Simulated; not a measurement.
# Mn2P2Rb2, a composed functional: a self-consistent calculation at fixed positions

Program: an electronic-structure code (development build), plane waves with its own PAW datasets. The cell matches entry 1521903 of the Crystallography Open Database, at 1.004 times its volume per atom.

## Input

Lengths are in Å, energies in eV and positions fractional. Keys for the starting density, mixing and convergence are left out.

```yaml
crystal:
  lattice:
    - [4.27108, 0.0, 0.0]
    - [0.0, 4.27108, 0.0]
    - [0.0, 0.0, 7.964472]
  atoms:
    - { symbol: Mn, position: [0.0, 0.0, 0.0] }
    - { symbol: Mn, position: [0.5, 0.5, 0.0] }
    - { symbol: P, position: [0.0, 0.5, 0.1764] }
    - { symbol: P, position: [0.5, 0.0, 0.8236] }
    - { symbol: Rb, position: [0.0, 0.5, 0.6414] }
    - { symbol: Rb, position: [0.5, 0.0, 0.3586] }
kpoints:
  mp_grid: { grid: [3, 3, 1], shift: [0, 0, 0] }
magnetization:
  spin_polarized: false
scf:
  occupations: { method: fermi_dirac, width: 0.0122 }
hamiltonian:
  pseudopotentials: { kind: paw }
  xc:
    exchange: pbe
    correlation: pbe
    exx: { coeff: 0.142, omega: 0.208 }
basis:
  ecutwfc: 420
```

## Result

The hybrid ran on the mesh above. Its free energy and density were then corrected to a 4×4×3 mesh, by adding the change that a PBE run showed between the two meshes.

- Free energy: -15843.1029 eV per cell, -2640.5172 eV per atom (its zero depends on the PAW datasets)
- Valence electrons: 58
- k-points at the start of the run: 3
- Spin: not polarised

Electrons near each atom are the smooth valence density's integral over a sphere (radii in Å: Mn 1.40, P 1.39, Rb 1.40). The spheres may overlap, only waves up to 11 Å⁻¹ are summed, and the values aren't ionic charges.

| Atom | Electrons |
|---|---|
| Mn 1 | 14.24 |
| Mn 2 | 14.24 |
| P 3 | 4.45 |
| P 4 | 4.45 |
| Rb 5 | 7.50 |
| Rb 6 | 7.50 |

Long-wave Fourier components of the smooth valence density, as its integral over the cell times exp(-iG·r), in electrons:

| h k l | d, Å | Re | Im |
|---|---|---|---|
| 0 0 1 | 7.965 | 22.5 | 0.00 |
| 0 0 2 | 3.982 | 18.0 | 0.00 |
| 0 1 1 | 3.764 | 0.00 | -3.38 |
| 0 1 -1 | 3.764 | 0.00 | 3.38 |
| 1 0 1 | 3.764 | 0.00 | 3.38 |
| 1 0 -1 | 3.764 | 0.00 | -3.38 |
| 1 1 0 | 3.020 | 8.70 | 0.00 |
| 1 -1 0 | 3.020 | 8.70 | 0.00 |
| 0 1 2 | 2.913 | 0.00 | 10.3 |
| 0 1 -2 | 2.913 | 0.00 | -10.3 |
| 1 0 2 | 2.913 | 0.00 | -10.3 |
| 1 0 -2 | 2.913 | 0.00 | 10.3 |
| 1 1 1 | 2.824 | 23.6 | 0.00 |
| 1 1 -1 | 2.824 | 23.6 | 0.00 |

This state isn't known to be the ground state.
